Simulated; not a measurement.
# Tl4Se4, PBE: a self-consistent calculation at fixed positions

Program: an electronic-structure code (development build), plane waves with its own PAW datasets. The cell is disordered. It was generated, and needn't be a real material.

## Input

Lengths are in Å, energies in eV and positions fractional. Keys for the starting density, mixing and convergence are left out.

```yaml
crystal:
  lattice:
    - [5.567737, 1.035423, 0.542794]
    - [-0.085578, 6.154712, -0.316099]
    - [-1.939418, 0.830732, 6.766076]
  atoms:
    - { symbol: Tl, position: [0.984847, 0.691357, 0.782468] }
    - { symbol: Tl, position: [0.971694, 0.07341, 0.087872] }
    - { symbol: Tl, position: [0.726786, 0.130814, 0.479919] }
    - { symbol: Tl, position: [0.411551, 0.694716, 0.343993] }
    - { symbol: Se, position: [0.907499, 0.560748, 0.202345] }
    - { symbol: Se, position: [0.210409, 0.315445, 0.557069] }
    - { symbol: Se, position: [0.479123, 0.857233, 0.900289] }
    - { symbol: Se, position: [0.430104, 0.329286, 0.977911] }
kpoints:
  mp_grid: { grid: [3, 3, 3], shift: [0.0, 0.0, 0.5] }
magnetization:
  spin_polarized: false
scf:
  occupations: { method: fermi_dirac }
  lower_state_search: "off"
hamiltonian:
  pseudopotentials: { kind: paw }
  xc: pbe
basis:
  ecutwfc: 420
```

## Result

- Free energy: -67653.1764 eV per cell, -8456.6470 eV per atom (its zero depends on the PAW datasets)
- Energy extrapolated to zero smearing: -67653.1143 eV per cell
- Valence electrons: 116
- k-points at the start of the run: 14
- Spin: not polarised

Electrons near each atom are the smooth valence density's integral over a sphere (radii in Å: Tl 1.40, Se 1.40). The spheres may overlap, only waves up to 11 Å⁻¹ are summed, and the values aren't ionic charges.

| Atom | Electrons |
|---|---|
| Tl 1 | 11.20 |
| Tl 2 | 11.18 |
| Tl 3 | 11.17 |
| Tl 4 | 11.18 |
| Se 5 | 14.77 |
| Se 6 | 14.74 |
| Se 7 | 14.71 |
| Se 8 | 14.69 |

Long-wave Fourier components of the smooth valence density, as its integral over the cell times exp(-iG·r), in electrons:

| h k l | d, Å | Re | Im |
|---|---|---|---|
| 0 0 1 | 6.966 | 11.5 | -3.92 |
| 0 1 0 | 6.050 | -7.53 | -1.63 |
| 1 0 0 | 5.531 | -1.14 | -6.14 |
| 0 1 1 | 4.812 | 3.88 | 18.0 |
| 1 0 -1 | 4.742 | -17.0 | 9.95 |
| 1 1 0 | 4.498 | -14.0 | 8.74 |
| 0 1 -1 | 4.358 | 3.47 | 1.77 |
| 1 0 1 | 4.013 | 3.27 | -5.20 |
| 1 1 -1 | 3.894 | 11.6 | 7.61 |
| 1 -1 0 | 3.764 | -0.46 | 8.62 |
| 1 1 1 | 3.673 | -9.88 | -13.2 |
| 1 -1 -1 | 3.589 | 2.87 | -19.5 |
| 0 0 2 | 3.483 | 15.2 | 5.29 |
| 1 0 -2 | 3.203 | -22.7 | 20.2 |

This state isn't known to be the ground state.
